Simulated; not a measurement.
# Pd2O4H4, PBE: a self-consistent calculation at fixed positions

Program: an electronic-structure code (development build), plane waves with its own PAW datasets. The cell is disordered. It was generated, and needn't be a real material.

## Input

Lengths are in Å, energies in eV and positions fractional. Keys for the starting density, mixing and convergence are left out.

```yaml
crystal:
  lattice:
    - [4.28093, -1.035788, 0.47084]
    - [-0.558998, 5.508915, 0.263106]
    - [-0.137954, -0.070679, 3.851526]
  atoms:
    - { symbol: Pd, position: [0.926893, 0.110191, 0.145153] }
    - { symbol: Pd, position: [0.189818, 0.607171, 0.71965] }
    - { symbol: O, position: [0.508699, 0.31694, 0.162525] }
    - { symbol: O, position: [0.343117, 0.91546, 0.214443] }
    - { symbol: O, position: [0.561991, 0.049325, 0.679391] }
    - { symbol: O, position: [0.696227, 0.666984, 0.978747] }
    - { symbol: H, position: [0.880195, 0.827695, 0.577096] }
    - { symbol: H, position: [0.760463, 0.360071, 0.487368] }
    - { symbol: H, position: [0.849488, 0.614134, 0.337442] }
    - { symbol: H, position: [0.350543, 0.271394, 0.762382] }
kpoints:
  mp_grid: { grid: [4, 4, 5], shift: [0.0, 0.0, 0.0] }
magnetization:
  spin_polarized: false
scf:
  occupations: { method: fermi_dirac }
  lower_state_search: "off"
hamiltonian:
  pseudopotentials: { kind: paw }
  xc: pbe
basis:
  ecutwfc: 420
```

## Result

- Free energy: -16260.1881 eV per cell, -1626.0188 eV per atom (its zero depends on the PAW datasets)
- Energy extrapolated to zero smearing: -16260.0795 eV per cell
- Valence electrons: 64
- k-points at the start of the run: 42
- Spin: not polarised

Electrons near each atom are the smooth valence density's integral over a sphere (radii in Å: Pd 1.40, O 0.95, H 0.66). The spheres may overlap, only waves up to 11 Å⁻¹ are summed, and the values aren't ionic charges.

| Atom | Electrons |
|---|---|
| Pd 1 | 16.87 |
| Pd 2 | 16.87 |
| O 3 | 5.30 |
| O 4 | 5.28 |
| O 5 | 5.31 |
| O 6 | 5.34 |
| H 7 | 0.45 |
| H 8 | 0.48 |
| H 9 | 0.48 |
| H 10 | 0.43 |

Long-wave Fourier components of the smooth valence density, as its integral over the cell times exp(-iG·r), in electrons:

| h k l | d, Å | Re | Im |
|---|---|---|---|
| 0 1 0 | 5.233 | 3.85 | 0.45 |
| 1 0 0 | 4.172 | 4.23 | -2.90 |
| 1 -1 0 | 3.956 | -8.37 | 10.4 |
| 0 0 1 | 3.836 | 10.5 | -0.89 |
| 0 1 1 | 3.188 | -9.65 | -18.4 |
| 0 1 -1 | 3.008 | 16.4 | 10.8 |
| 1 0 1 | 2.962 | 12.3 | 4.44 |
| 1 1 0 | 2.839 | 9.05 | 7.48 |
| 1 -1 1 | 2.812 | 7.52 | -10.6 |
| 1 0 -1 | 2.703 | -6.80 | 8.17 |
| 1 -1 -1 | 2.700 | 12.6 | 15.0 |
| 1 -2 0 | 2.641 | 0.30 | 10.9 |
| 0 2 0 | 2.617 | 3.89 | -18.9 |
| 1 1 1 | 2.394 | -8.87 | -14.5 |

This state isn't known to be the ground state.
